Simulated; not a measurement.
# Nd2Co4, r2SCAN: a self-consistent calculation at fixed positions

Program: an electronic-structure code (development build), plane waves with its own PAW datasets. The cell is a known structure type with other elements put in, at an estimated volume. It was generated, and needn't be a real material.

## Input

Lengths are in Å, energies in eV and positions fractional. Keys for the starting density, mixing and convergence are left out.

```yaml
crystal:
  lattice:
    - [0.0, 3.605667, 3.605667]
    - [3.605667, 0.0, 3.605667]
    - [3.605667, 3.605667, 0.0]
  atoms:
    - { symbol: Nd, position: [0.0, 0.0, 0.0] }
    - { symbol: Nd, position: [0.25, 0.25, 0.25] }
    - { symbol: Co, position: [0.625, 0.625, 0.625] }
    - { symbol: Co, position: [0.125, 0.625, 0.625] }
    - { symbol: Co, position: [0.625, 0.625, 0.125] }
    - { symbol: Co, position: [0.625, 0.125, 0.625] }
kpoints:
  mp_grid: { grid: [4, 4, 4], shift: [0.0, 0.0, 0.0] }
magnetization:
  spin_polarized: false
scf:
  occupations: { method: gaussian, width: 0.0571 }
hamiltonian:
  pseudopotentials: { kind: paw }
  xc: r2scan
basis:
  ecutwfc: 500
```

## Result

- Free energy: -35210.5855 eV per cell, -5868.4309 eV per atom (its zero depends on the PAW datasets)
- Energy extrapolated to zero smearing: -35210.5756 eV per cell
- Valence electrons: 96
- k-points at the start of the run: 36 (the crystal's symmetry wasn't imposed)
- Spin: not polarised

Electrons near each atom are the smooth valence density's integral over a sphere (radii in Å: Nd 1.40, Co 1.39). The spheres may overlap, only waves up to 11 Å⁻¹ are summed, and the values aren't ionic charges.

| Atom | Electrons |
|---|---|
| Nd 1 | 11.72 |
| Nd 2 | 11.72 |
| Co 3 | 16.78 |
| Co 4 | 16.78 |
| Co 5 | 16.78 |
| Co 6 | 16.78 |

Long-wave Fourier components of the smooth valence density, as its integral over the cell times exp(-iG·r), in electrons:

| h k l | d, Å | Re | Im |
|---|---|---|---|
| 0 0 1 | 4.163 | -11.3 | 11.3 |
| 0 1 0 | 4.163 | -11.3 | 11.3 |
| 1 0 0 | 4.163 | -11.3 | 11.3 |
| 1 1 1 | 4.163 | -11.3 | -11.3 |
| 0 1 -1 | 2.550 | 10.2 | 0.00 |
| 1 0 -1 | 2.550 | 10.2 | 0.00 |
| 1 1 2 | 2.550 | 10.2 | 0.00 |
| 1 2 1 | 2.550 | 10.2 | 0.00 |
| 1 -1 0 | 2.550 | 10.2 | 0.00 |
| 2 1 1 | 2.550 | 10.2 | 0.00 |
| 0 1 2 | 2.174 | 18.3 | 18.3 |
| 0 2 1 | 2.174 | 18.3 | 18.3 |
| 1 0 2 | 2.174 | 18.3 | 18.3 |
| 1 1 -1 | 2.174 | 18.3 | -18.3 |

This state isn't known to be the ground state.
